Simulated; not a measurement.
# MnSnIr, a composed functional: a self-consistent calculation at fixed positions

Program: an electronic-structure code (development build), plane waves with its own PAW datasets. The cell is strained, with displaced atoms. It was generated, and needn't be a real material.

## Input

Lengths are in Å, energies in eV and positions fractional. Keys for the starting density, mixing and convergence are left out.

```yaml
crystal:
  lattice:
    - [-0.000583, 3.053358, 3.026126]
    - [3.027694, -0.00786, 3.033402]
    - [3.024735, 3.057675, -0.004901]
  atoms:
    - { symbol: Mn, position: [0.010231, 0.028983, 0.01986], spin: 4.5 }
    - { symbol: Sn, position: [0.287918, 0.246237, 0.238588] }
    - { symbol: Ir, position: [0.50645, 0.4804, 0.484121], spin: 1.0 }
kpoints:
  mp_grid: { grid: [3, 3, 3], shift: [0, 0, 0] }
magnetization:
  spin_polarized: true
scf:
  occupations: { method: fermi_dirac }
hamiltonian:
  pseudopotentials: { kind: paw }
  xc: { preset: r2scan0, exx: 0.173 }
basis:
  ecutwfc: 500
```

## Result

The hybrid ran on the mesh above. Its free energy and density were then corrected to a 5×5×5 mesh, by adding the change that an r2SCAN run showed between the two meshes.

- Free energy: -21886.9572 eV per cell, -7295.6524 eV per atom (its zero depends on the PAW datasets)
- Valence electrons: 46
- k-points at the start of the run: 14
- Spin: collinear
- Total spin moment of the cell: about 4.2 μB

Electrons near each atom are the smooth valence density's integral over a sphere (radii in Å: Mn 1.40, Sn 1.40, Ir 1.40). The spheres may overlap, only waves up to 11 Å⁻¹ are summed, and the values aren't ionic charges. The spin moments are the program's own, from other spheres that don't overlap.

| Atom | Electrons | Spin moment, μB |
|---|---|---|
| Mn 1 | 14.19 | 4.15 |
| Sn 2 | 12.77 | -0.06 |
| Ir 3 | 16.13 | 0.23 |

Long-wave Fourier components of the smooth valence density, as the integral over the cell of the density times exp(-iG·r), in electrons:

| h k l | d, Å | Re | Im |
|---|---|---|---|
| 0 1 0 | 3.516 | -0.14 | -12.7 |
| 0 0 1 | 3.512 | 0.37 | -11.7 |
| 1 0 0 | 3.505 | -2.45 | -9.17 |
| 1 1 1 | 3.504 | 0.46 | 2.84 |
| 1 0 1 | 3.059 | 12.2 | 0.03 |
| 1 1 0 | 3.032 | 12.1 | 0.08 |
| 0 1 1 | 3.026 | 11.5 | -1.69 |
| 0 1 -1 | 2.158 | 20.4 | -0.59 |
| 1 -1 0 | 2.153 | 20.0 | -1.59 |
| 1 1 2 | 2.150 | 19.0 | -2.45 |
| 2 1 1 | 2.149 | 19.0 | -4.61 |
| 1 2 1 | 2.143 | 18.6 | -2.98 |
| 1 0 -1 | 2.141 | 19.8 | -2.15 |
| 1 -1 1 | 1.844 | 1.23 | -4.22 |

This state isn't known to be the ground state. The atoms' spin moments are those before the correction to the finer mesh.
